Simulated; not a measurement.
# K2, r2SCAN: a self-consistent calculation at fixed positions

Program: an electronic-structure code (development build), plane waves with its own PAW datasets. The system is an isolated atom, molecule or cluster in a periodic box.

## Input

Lengths are in Å, energies in eV and positions fractional. Keys for the starting density, mixing and convergence are left out.

```yaml
crystal:
  lattice:
    - [11.942273, 0.0, 0.0]
    - [0.0, 11.942273, 0.0]
    - [0.0, 0.0, 11.942273]
  atoms:
    - { symbol: K, position: [0.5, 0.5, 0.327233792], spin: 2.0 }
    - { symbol: K, position: [0.5, 0.5, 0.672766208], spin: 0.0 }
kpoints:
  mp_grid: { grid: [1, 1, 1], shift: [0.0, 0.0, 0.0] }
magnetization:
  spin_polarized: true
scf:
  occupations: { method: gaussian, width: 0.0412 }
hamiltonian:
  pseudopotentials: { kind: paw }
  xc: r2scan
basis:
  ecutwfc: 500
```

## Result

- Free energy: -3083.7617 eV per cell, -1541.8808 eV per atom (its zero depends on the PAW datasets)
- Energy extrapolated to zero smearing: -3083.7617 eV per cell
- Valence electrons: 18
- k-points at the start of the run: 1
- Spin: collinear
- Total spin moment of the cell: about 0.0 μB

Electrons near each atom are the smooth valence density's integral over a sphere (radii in Å: K 1.40). The spheres may overlap, only waves up to 11 Å⁻¹ are summed, and the values aren't ionic charges. The spin moments are the program's own, from other spheres that don't overlap.

| Atom | Electrons | Spin moment, μB |
|---|---|---|
| K 1 | 7.79 | -0.07 |
| K 2 | 7.79 | 0.07 |

Long-wave Fourier components of the smooth valence density, as its integral over the cell times exp(-iG·r), in electrons:

| h k l | d, Å | Re | Im |
|---|---|---|---|
| 0 0 1 | 11.942 | -8.09 | 0.00 |
| 0 1 0 | 11.942 | -16.9 | 0.00 |
| 1 0 0 | 11.942 | -16.9 | 0.00 |
| 0 1 1 | 8.444 | 7.63 | 0.00 |
| 0 1 -1 | 8.444 | 7.63 | 0.00 |
| 1 0 1 | 8.444 | 7.63 | 0.00 |
| 1 0 -1 | 8.444 | 7.63 | 0.00 |
| 1 1 0 | 8.444 | 16.0 | 0.00 |
| 1 -1 0 | 8.444 | 16.0 | 0.00 |
| 1 1 1 | 6.895 | -7.24 | 0.00 |
| 1 1 -1 | 6.895 | -7.24 | 0.00 |
| 1 -1 1 | 6.895 | -7.24 | 0.00 |
| 1 -1 -1 | 6.895 | -7.24 | 0.00 |
| 0 0 2 | 5.971 | -7.87 | 0.00 |

This state isn't known to be the ground state.
